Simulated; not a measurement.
# S4F4Tb4, PBE: a self-consistent calculation at fixed positions

Program: an electronic-structure code (development build), plane waves with its own PAW datasets. The cell is strained, with displaced atoms. It was generated, and needn't be a real material.

## Input

Lengths are in Å, energies in eV and positions fractional. Keys for the starting density, mixing and convergence are left out.

```yaml
crystal:
  lattice:
    - [7.715832, 0.052328, 0.112499]
    - [0.026164, 3.954337, -0.017533]
    - [3.958873, -0.005303, 7.077447]
  atoms:
    - { symbol: S, position: [0.290401, 0.283008, 0.678311] }
    - { symbol: S, position: [0.785516, 0.213995, 0.62651] }
    - { symbol: S, position: [0.173153, 0.752361, 0.382198] }
    - { symbol: S, position: [0.744866, 0.713808, 0.337591] }
    - { symbol: F, position: [0.366659, 0.226846, 0.988588] }
    - { symbol: F, position: [0.869957, 0.226293, 0.011541] }
    - { symbol: F, position: [0.102754, 0.750503, 0.026019] }
    - { symbol: F, position: [0.623505, 0.729817, 0.997119] }
    - { symbol: Tb, position: [0.999204, 0.243055, 0.227138] }
    - { symbol: Tb, position: [0.483778, 0.267767, 0.235082] }
    - { symbol: Tb, position: [0.509584, 0.761879, 0.761727] }
    - { symbol: Tb, position: [0.97678, 0.776689, 0.77839] }
kpoints:
  mp_grid: { grid: [3, 5, 3], shift: [0.5, 0.5, 0.5] }
magnetization:
  spin_polarized: false
scf:
  occupations: { method: fermi_dirac }
  lower_state_search: "off"
hamiltonian:
  pseudopotentials: { kind: paw }
  xc: pbe
basis:
  ecutwfc: 420
```

## Result

- Free energy: -46617.0237 eV per cell, -3884.7520 eV per atom (its zero depends on the PAW datasets)
- Energy extrapolated to zero smearing: -46615.3941 eV per cell
- Valence electrons: 128
- k-points at the start of the run: 23
- Spin: not polarised

Electrons near each atom are the smooth valence density's integral over a sphere (radii in Å: S 1.32, F 0.96, Tb 1.40). The spheres may overlap, only waves up to 11 Å⁻¹ are summed, and the values aren't ionic charges.

| Atom | Electrons |
|---|---|
| S 1 | 5.29 |
| S 2 | 5.38 |
| S 3 | 5.33 |
| S 4 | 5.37 |
| F 5 | 6.70 |
| F 6 | 6.71 |
| F 7 | 6.70 |
| F 8 | 6.71 |
| Tb 9 | 16.85 |
| Tb 10 | 16.66 |
| Tb 11 | 16.77 |
| Tb 12 | 16.71 |

Long-wave Fourier components of the smooth valence density, as its integral over the cell times exp(-iG·r), in electrons:

| h k l | d, Å | Re | Im |
|---|---|---|---|
| 0 0 1 | 7.019 | 22.4 | -0.57 |
| 1 0 1 | 6.844 | -1.55 | -3.58 |
| 1 0 0 | 6.678 | 2.73 | 2.95 |
| 1 0 2 | 4.053 | 1.96 | -0.46 |
| 0 1 0 | 3.954 | 2.70 | 0.04 |
| 1 0 -1 | 3.950 | 3.79 | 3.57 |
| 2 0 1 | 3.856 | 9.41 | 0.12 |
| 0 0 2 | 3.509 | -30.2 | -1.02 |
| 0 1 -1 | 3.459 | 40.9 | -4.74 |
| 1 1 1 | 3.435 | -2.19 | -3.82 |
| 0 1 1 | 3.431 | -37.7 | 4.17 |
| 1 1 0 | 3.427 | -0.60 | 2.20 |
| 2 0 2 | 3.422 | -41.1 | -5.32 |
| 1 -1 1 | 3.413 | 0.08 | 0.81 |

This state isn't known to be the ground state.
